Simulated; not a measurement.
# LaCuSi3, PBE: a self-consistent calculation at fixed positions

Program: an electronic-structure code (development build), plane waves with its own PAW datasets. The cell is a known structure type with other elements put in, then strained and with its atoms displaced. It was generated, and needn't be a real material.

## Input

Lengths are in Å, energies in eV and positions fractional. Keys for the starting density, mixing and convergence are left out.

```yaml
crystal:
  lattice:
    - [0.132702, 4.111792, 0.015344]
    - [4.210628, 0.132702, -0.025892]
    - [2.203242, 2.103535, -5.089739]
  atoms:
    - { symbol: La, position: [0.141489, 0.111318, 0.71603] }
    - { symbol: Cu, position: [0.538511, 0.503383, 0.964501] }
    - { symbol: Si, position: [0.895354, 0.374394, 0.220258] }
    - { symbol: Si, position: [0.400078, 0.861508, 0.214141] }
    - { symbol: Si, position: [0.764615, 0.755359, 0.512707] }
kpoints:
  mp_grid: { grid: [5, 5, 4], shift: [0.0, 0.0, 0.0] }
magnetization:
  spin_polarized: false
scf:
  occupations: { method: fermi_dirac }
  lower_state_search: "off"
hamiltonian:
  pseudopotentials: { kind: paw }
  xc: pbe
basis:
  ecutwfc: 420
```

## Result

- Free energy: -14784.3214 eV per cell, -2956.8643 eV per atom (its zero depends on the PAW datasets)
- Energy extrapolated to zero smearing: -14784.2750 eV per cell
- Valence electrons: 42
- k-points at the start of the run: 51
- Spin: not polarised

Electrons near each atom are the smooth valence density's integral over a sphere (radii in Å: La 1.40, Cu 1.40, Si 1.40). The spheres may overlap, only waves up to 11 Å⁻¹ are summed, and the values aren't ionic charges.

| Atom | Electrons |
|---|---|
| La 1 | 8.32 |
| Cu 2 | 18.97 |
| Si 3 | 3.39 |
| Si 4 | 3.38 |
| Si 5 | 3.56 |

Long-wave Fourier components of the smooth valence density, as its integral over the cell times exp(-iG·r), in electrons:

| h k l | d, Å | Re | Im |
|---|---|---|---|
| 0 0 1 | 5.084 | 13.6 | 6.26 |
| 0 1 1 | 3.902 | -13.2 | 0.24 |
| 0 1 0 | 3.868 | -11.7 | -1.38 |
| 1 0 0 | 3.817 | -11.8 | 1.32 |
| 1 0 1 | 3.796 | -12.8 | 2.89 |
| 1 1 1 | 3.036 | 17.5 | -0.28 |
| 1 -1 0 | 2.848 | 16.5 | -3.49 |
| 0 1 2 | 2.655 | -15.2 | -4.15 |
| 1 0 -1 | 2.624 | -14.9 | 4.03 |
| 0 1 -1 | 2.622 | -15.6 | 0.74 |
| 1 1 2 | 2.610 | 11.1 | 6.65 |
| 1 0 2 | 2.603 | -15.8 | -0.77 |
| 1 1 0 | 2.603 | 12.2 | -7.72 |
| 0 0 2 | 2.542 | 9.08 | 4.07 |

This state isn't known to be the ground state.
